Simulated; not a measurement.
# Ce2MnN3, r2SCAN: a self-consistent calculation at fixed positions

Program: an electronic-structure code (development build), plane waves with its own PAW datasets. The cell matches entry 1005058 of the Crystallography Open Database, at 0.991 times its volume per atom.

## Input

Lengths are in Å, energies in eV and positions fractional. Keys for the starting density, mixing and convergence are left out.

```yaml
crystal:
  lattice:
    - [0.0, 3.433803, 0.0]
    - [3.738295, 0.0, 0.0]
    - [1.869147, 1.716902, -6.210703]
  atoms:
    - { symbol: Ce, position: [0.35332, 0.35332, 0.29336] }
    - { symbol: Ce, position: [0.64668, 0.64668, 0.70664] }
    - { symbol: Mn, position: [0.0, 0.0, 0.0] }
    - { symbol: "N", position: [0.0, 0.5, 0.0] }
    - { symbol: "N", position: [0.1638, 0.1638, 0.6724] }
    - { symbol: "N", position: [0.8362, 0.8362, 0.3276] }
kpoints:
  mp_grid: { grid: [5, 5, 3], shift: [0.0, 0.0, 0.5] }
magnetization:
  spin_polarized: false
scf:
  occupations: { method: fermi_dirac }
  lower_state_search: standard
hamiltonian:
  pseudopotentials: { kind: paw }
  xc: r2scan
basis:
  ecutwfc: 500
```

## Result

- Free energy: -18245.7940 eV per cell, -3040.9657 eV per atom (its zero depends on the PAW datasets)
- Energy extrapolated to zero smearing: -18245.7138 eV per cell
- Valence electrons: 54
- k-points at the start of the run: 38
- Spin: not polarised

Electrons near each atom are the smooth valence density's integral over a sphere (radii in Å: Ce 1.40, Mn 1.40, N 1.02). The spheres may overlap, only waves up to 11 Å⁻¹ are summed, and the values aren't ionic charges.

| Atom | Electrons |
|---|---|
| Ce 1 | 9.45 |
| Ce 2 | 9.45 |
| Mn 3 | 15.49 |
| N 4 | 5.04 |
| N 5 | 4.89 |
| N 6 | 4.89 |

Long-wave Fourier components of the smooth valence density, as its integral over the cell times exp(-iG·r), in electrons:

| h k l | d, Å | Re | Im |
|---|---|---|---|
| 0 0 1 | 6.211 | 8.84 | 0.00 |
| 0 1 0 | 3.580 | 4.49 | 0.00 |
| 0 1 1 | 3.580 | 4.49 | 0.00 |
| 1 0 1 | 3.310 | 12.0 | 0.00 |
| 1 0 0 | 3.310 | 12.0 | 0.00 |
| 0 0 2 | 3.105 | 2.00 | 0.00 |
| 0 1 2 | 2.775 | 7.46 | 0.00 |
| 0 1 -1 | 2.775 | 7.46 | 0.00 |
| 1 0 2 | 2.643 | 12.9 | 0.00 |
| 1 0 -1 | 2.643 | 12.9 | 0.00 |
| 1 1 1 | 2.529 | 18.5 | 0.00 |
| 1 -1 0 | 2.529 | 18.5 | 0.00 |
| 1 1 0 | 2.342 | 1.99 | 0.00 |
| 1 1 2 | 2.342 | 1.99 | 0.00 |

This state isn't known to be the ground state.
